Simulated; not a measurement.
# Sr2H2Mg2, PBE: a self-consistent calculation at fixed positions

Program: an electronic-structure code (development build), plane waves with its own PAW datasets. The cell is disordered. It was generated, and needn't be a real material.

## Input

Lengths are in Å, energies in eV and positions fractional. Keys for the starting density, mixing and convergence are left out.

```yaml
crystal:
  lattice:
    - [4.664258, -0.897108, -0.753739]
    - [-0.033972, 4.495731, -0.20523]
    - [0.517878, 0.318767, 5.57298]
  atoms:
    - { symbol: Sr, position: [0.470455, 0.930056, 0.194349] }
    - { symbol: Sr, position: [0.53657, 0.523432, 0.701675] }
    - { symbol: H, position: [0.33936, 0.006724, 0.782604] }
    - { symbol: H, position: [0.971034, 0.239053, 0.845434] }
    - { symbol: Mg, position: [0.018925, 0.055648, 0.521114] }
    - { symbol: Mg, position: [0.90545, 0.504215, 0.168438] }
kpoints:
  mp_grid: { grid: [4, 4, 3], shift: [0.0, 0.0, 0.5] }
magnetization:
  spin_polarized: false
scf:
  occupations: { method: fermi_dirac }
  lower_state_search: "off"
hamiltonian:
  pseudopotentials: { kind: paw }
  xc: pbe
basis:
  ecutwfc: 420
```

## Result

- Free energy: -10966.1730 eV per cell, -1827.6955 eV per atom (its zero depends on the PAW datasets)
- Energy extrapolated to zero smearing: -10966.1308 eV per cell
- Valence electrons: 42
- k-points at the start of the run: 26
- Spin: not polarised

Electrons near each atom are the smooth valence density's integral over a sphere (radii in Å: Sr 1.40, H 0.66, Mg 1.40). The spheres may overlap, only waves up to 11 Å⁻¹ are summed, and the values aren't ionic charges.

| Atom | Electrons |
|---|---|
| Sr 1 | 8.19 |
| Sr 2 | 8.13 |
| H 3 | 0.65 |
| H 4 | 0.59 |
| Mg 5 | 9.07 |
| Mg 6 | 9.04 |

Long-wave Fourier components of the smooth valence density, as its integral over the cell times exp(-iG·r), in electrons:

| h k l | d, Å | Re | Im |
|---|---|---|---|
| 0 0 1 | 5.590 | -3.37 | -4.81 |
| 1 0 0 | 4.711 | 2.22 | 3.46 |
| 0 1 0 | 4.421 | -0.17 | 0.22 |
| 1 0 -1 | 3.745 | -6.73 | 6.64 |
| 1 -1 0 | 3.573 | 0.99 | -1.77 |
| 1 0 1 | 3.474 | -2.06 | -2.07 |
| 0 1 -1 | 3.474 | -9.85 | 4.05 |
| 0 1 1 | 3.462 | -4.62 | 1.53 |
| 1 -1 -1 | 3.088 | -10.5 | -17.2 |
| 1 1 0 | 2.961 | 0.67 | -12.5 |
| 1 -1 1 | 2.938 | -14.8 | 10.8 |
| 0 0 2 | 2.795 | -4.63 | -11.7 |
| 1 1 -1 | 2.672 | -8.50 | -11.7 |
| 1 1 1 | 2.563 | -12.9 | 11.8 |

This state isn't known to be the ground state.
